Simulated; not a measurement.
# Br8Pa2, PBE: a self-consistent calculation at fixed positions

Program: an electronic-structure code (development build), plane waves with its own PAW datasets. The cell is disordered. It was generated, and needn't be a real material.

## Input

Lengths are in Å, energies in eV and positions fractional. Keys for the starting density, mixing and convergence are left out.

```yaml
crystal:
  lattice:
    - [6.275674, -0.669572, -0.619493]
    - [0.788123, 6.109251, 1.540505]
    - [-0.405341, 0.68196, 8.469391]
  atoms:
    - { symbol: Br, position: [0.861462, 0.526181, 0.697618] }
    - { symbol: Br, position: [0.595646, 0.079502, 0.637852] }
    - { symbol: Br, position: [0.322632, 0.262435, 0.170282] }
    - { symbol: Br, position: [0.226147, 0.810637, 0.697074] }
    - { symbol: Br, position: [0.871914, 0.112891, 0.173899] }
    - { symbol: Br, position: [0.39302, 0.351265, 0.798461] }
    - { symbol: Br, position: [0.876717, 0.336838, 0.425974] }
    - { symbol: Br, position: [0.08484, 0.02392, 0.920467] }
    - { symbol: Pa, position: [0.279322, 0.695841, 0.333749] }
    - { symbol: Pa, position: [0.679022, 0.66477, 0.019992] }
kpoints:
  mp_grid: { grid: [3, 3, 3], shift: [0.5, 0.0, 0.5] }
magnetization:
  spin_polarized: false
scf:
  occupations: { method: fermi_dirac }
  lower_state_search: "off"
hamiltonian:
  pseudopotentials: { kind: paw }
  xc: pbe
basis:
  ecutwfc: 420
```

## Result

- Free energy: -49560.6199 eV per cell, -4956.0620 eV per atom (its zero depends on the PAW datasets)
- Energy extrapolated to zero smearing: -49560.1782 eV per cell
- Valence electrons: 82
- k-points at the start of the run: 14
- Spin: not polarised

Electrons near each atom are the smooth valence density's integral over a sphere (radii in Å: Br 1.40, Pa 1.40). The spheres may overlap, only waves up to 11 Å⁻¹ are summed, and the values aren't ionic charges.

| Atom | Electrons |
|---|---|
| Br 1 | 5.96 |
| Br 2 | 5.97 |
| Br 3 | 6.01 |
| Br 4 | 5.96 |
| Br 5 | 6.01 |
| Br 6 | 6.01 |
| Br 7 | 5.97 |
| Br 8 | 5.98 |
| Pa 9 | 9.48 |
| Pa 10 | 9.45 |

Long-wave Fourier components of the smooth valence density, as its integral over the cell times exp(-iG·r), in electrons:

| h k l | d, Å | Re | Im |
|---|---|---|---|
| 0 0 1 | 7.975 | 4.86 | 1.00 |
| 1 0 0 | 6.260 | -0.16 | -2.22 |
| 0 1 0 | 6.024 | -3.42 | 1.03 |
| 0 1 1 | 5.762 | 2.19 | 2.27 |
| 1 0 -1 | 5.359 | 0.81 | 5.59 |
| 1 0 1 | 4.581 | -3.51 | 0.96 |
| 1 1 0 | 4.449 | 7.26 | -4.96 |
| 1 -1 -1 | 4.394 | 13.2 | -1.91 |
| 1 -1 0 | 4.239 | -0.97 | -1.60 |
| 0 1 -1 | 4.209 | 3.05 | 0.01 |
| 1 1 1 | 4.100 | -5.58 | -9.45 |
| 0 0 2 | 3.988 | -7.78 | -2.96 |
| 0 1 2 | 3.949 | -2.70 | -1.94 |
| 1 1 -1 | 3.702 | -2.11 | 1.87 |

This state isn't known to be the ground state.
